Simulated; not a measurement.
# AsPd2Y, r2SCAN: a self-consistent calculation at fixed positions

Program: an electronic-structure code (development build), plane waves with its own PAW datasets. The cell is a known structure type with other elements put in, then strained and with its atoms displaced. It was generated, and needn't be a real material.

## Input

Lengths are in Å, energies in eV and positions fractional. Keys for the starting density, mixing and convergence are left out.

```yaml
crystal:
  lattice:
    - [-0.017558, 3.303071, 3.313663]
    - [3.229827, 0.019172, 3.276933]
    - [3.298356, 3.33487, -0.049357]
  atoms:
    - { symbol: As, position: [0.003873, 0.981603, 0.028895] }
    - { symbol: Pd, position: [0.25763, 0.216306, 0.297024] }
    - { symbol: Pd, position: [0.810649, 0.705275, 0.782827] }
    - { symbol: "Y", position: [0.525698, 0.471766, 0.469425] }
kpoints:
  mp_grid: { grid: [5, 5, 5], shift: [0.0, 0.5, 0.0] }
magnetization:
  spin_polarized: false
scf:
  occupations: { method: fermi_dirac }
  lower_state_search: "off"
hamiltonian:
  pseudopotentials: { kind: paw }
  xc: r2scan
basis:
  ecutwfc: 500
```

## Result

- Free energy: -22698.7092 eV per cell, -5674.6773 eV per atom (its zero depends on the PAW datasets)
- Energy extrapolated to zero smearing: -22698.6993 eV per cell
- Valence electrons: 62
- k-points at the start of the run: 63
- Spin: not polarised

Electrons near each atom are the smooth valence density's integral over a sphere (radii in Å: As 1.40, Pd 1.40, Y 1.40). The spheres may overlap, only waves up to 11 Å⁻¹ are summed, and the values aren't ionic charges.

| Atom | Electrons |
|---|---|
| As 1 | 14.06 |
| Pd 2 | 17.40 |
| Pd 3 | 17.42 |
| Y 4 | 9.04 |

Long-wave Fourier components of the smooth valence density, as its integral over the cell times exp(-iG·r), in electrons:

| h k l | d, Å | Re | Im |
|---|---|---|---|
| 0 0 1 | 3.869 | 3.60 | -3.11 |
| 1 0 0 | 3.819 | 9.40 | -0.19 |
| 1 1 1 | 3.792 | 2.64 | -1.92 |
| 0 1 0 | 3.763 | 3.98 | -0.07 |
| 1 1 0 | 3.319 | -8.48 | 0.28 |
| 1 0 1 | 3.309 | -6.00 | 9.27 |
| 0 1 1 | 3.272 | -8.95 | 1.53 |
| 1 0 -1 | 2.361 | 29.9 | 0.67 |
| 0 1 -1 | 2.348 | 27.9 | 11.2 |
| 1 1 2 | 2.345 | 27.8 | -9.15 |
| 2 1 1 | 2.339 | 28.0 | -8.28 |
| 1 -1 0 | 2.309 | 27.3 | -10.2 |
| 1 2 1 | 2.300 | 29.5 | 2.05 |
| 1 1 -1 | 2.018 | 6.65 | 3.15 |

This state isn't known to be the ground state.
